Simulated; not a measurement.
# Ge2BLi4, PBE: a self-consistent calculation at fixed positions

Program: an electronic-structure code (development build), plane waves with its own PAW datasets. The cell matches entry 2020535 of the Crystallography Open Database, at 0.996 times its volume per atom.

## Input

Lengths are in Å, energies in eV and positions fractional. Keys for the starting density, mixing and convergence are left out.

```yaml
crystal:
  lattice:
    - [4.454971, 0.0, 0.0]
    - [-2.227486, 3.858125, 0.0]
    - [-2.227486, 1.286042, 6.099275]
  atoms:
    - { symbol: Ge, position: [0.40695, 0.59305, 0.22085] }
    - { symbol: Ge, position: [0.26645, 0.73355, 0.79935] }
    - { symbol: B, position: [0.1244, 0.8756, 0.3732] }
    - { symbol: Li, position: [0.836, 0.164, 0.508] }
    - { symbol: Li, position: [0.7006, 0.2994, 0.1018] }
    - { symbol: Li, position: [0.9967, 0.0033, 0.9901] }
    - { symbol: Li, position: [0.541, 0.459, 0.623] }
kpoints:
  mp_grid: { grid: [5, 5, 3], shift: [0.0, 0.0, 0.0] }
magnetization:
  spin_polarized: false
scf:
  occupations: { method: fermi_dirac, width: 0.0483 }
  lower_state_search: "off"
hamiltonian:
  pseudopotentials: { kind: paw }
  xc: pbe
basis:
  ecutwfc: 420
```

## Result

- Free energy: -9563.6824 eV per cell, -1366.2403 eV per atom (its zero depends on the PAW datasets)
- Energy extrapolated to zero smearing: -9563.6665 eV per cell
- Valence electrons: 43
- k-points at the start of the run: 24
- Spin: not polarised

Electrons near each atom are the smooth valence density's integral over a sphere (radii in Å: Ge 1.40, B 1.15, Li 1.40). The spheres may overlap, only waves up to 11 Å⁻¹ are summed, and the values aren't ionic charges.

| Atom | Electrons |
|---|---|
| Ge 1 | 12.83 |
| Ge 2 | 12.83 |
| B 3 | 2.25 |
| Li 4 | 2.68 |
| Li 5 | 2.77 |
| Li 6 | 2.80 |
| Li 7 | 2.75 |

Long-wave Fourier components of the smooth valence density, as its integral over the cell times exp(-iG·r), in electrons:

| h k l | d, Å | Re | Im |
|---|---|---|---|
| 0 0 1 | 6.099 | 4.64 | -1.55 |
| 1 -1 -1 | 3.775 | -8.37 | 13.7 |
| 0 1 0 | 3.775 | -8.37 | 13.7 |
| 1 0 0 | 3.775 | -8.37 | -13.7 |
| 0 1 1 | 3.555 | -4.98 | 9.88 |
| 1 -1 0 | 3.555 | -4.97 | 9.88 |
| 1 0 -1 | 3.555 | -4.98 | -9.88 |
| 0 0 2 | 3.050 | -12.9 | 0.02 |
| 0 1 -1 | 2.949 | 3.22 | -1.79 |
| 1 0 1 | 2.949 | 3.22 | 1.79 |
| 1 -1 -2 | 2.949 | 3.21 | -1.79 |
| 0 1 2 | 2.655 | 3.84 | -8.71 |
| 1 0 -2 | 2.655 | 3.84 | 8.71 |
| 1 -1 1 | 2.655 | 3.85 | -8.70 |

This state isn't known to be the ground state.
